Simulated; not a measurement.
# F2, HSE06: a self-consistent calculation at fixed positions

Program: an electronic-structure code (development build), plane waves with its own PAW datasets. The system is an isolated atom, molecule or cluster in a periodic box.

## Input

Lengths are in Å, energies in eV and positions fractional. Keys for the starting density, mixing and convergence are left out.

```yaml
crystal:
  lattice:
    - [9.906565, 0.0, 0.0]
    - [0.0, 9.906565, 0.0]
    - [0.0, 0.0, 9.906565]
  atoms:
    - { symbol: F, position: [0.5, 0.5, 0.438216543], spin: 1.0 }
    - { symbol: F, position: [0.5, 0.5, 0.561783457], spin: 1.0 }
kpoints:
  mp_grid: { grid: [1, 1, 1], shift: [0, 0, 0] }
magnetization:
  spin_polarized: true
scf:
  occupations: { method: fermi_dirac }
hamiltonian:
  pseudopotentials: { kind: paw }
  xc: hse06
basis:
  ecutwfc: 420
```

## Result

- Free energy: -1609.8235 eV per cell, -804.9117 eV per atom (its zero depends on the PAW datasets)
- Valence electrons: 14
- k-points at the start of the run: 1
- Spin: collinear, with every site's spin moment under 0.01 μB

Electrons near each atom are the smooth valence density's integral over a sphere (radii in Å: F 0.96). The spheres may overlap, only waves up to 11 Å⁻¹ are summed, and the values aren't ionic charges.

| Atom | Electrons |
|---|---|
| F 1 | 7.09 |
| F 2 | 7.09 |

Long-wave Fourier components of the smooth valence density, as its integral over the cell times exp(-iG·r), in electrons:

| h k l | d, Å | Re | Im |
|---|---|---|---|
| 0 0 1 | 9.907 | -12.6 | 0.00 |
| 0 1 0 | 9.907 | -13.6 | 0.00 |
| 1 0 0 | 9.907 | -13.6 | 0.00 |
| 0 1 1 | 7.005 | 12.3 | 0.00 |
| 0 1 -1 | 7.005 | 12.3 | 0.00 |
| 1 0 1 | 7.005 | 12.3 | 0.00 |
| 1 0 -1 | 7.005 | 12.3 | 0.00 |
| 1 1 0 | 7.005 | 13.2 | 0.00 |
| 1 -1 0 | 7.005 | 13.2 | 0.00 |
| 1 1 1 | 5.720 | -11.9 | 0.00 |
| 1 1 -1 | 5.720 | -11.9 | 0.00 |
| 1 -1 1 | 5.720 | -11.9 | 0.00 |
| 1 -1 -1 | 5.720 | -11.9 | 0.00 |
| 0 0 2 | 4.953 | 8.93 | 0.00 |

This state isn't known to be the ground state.
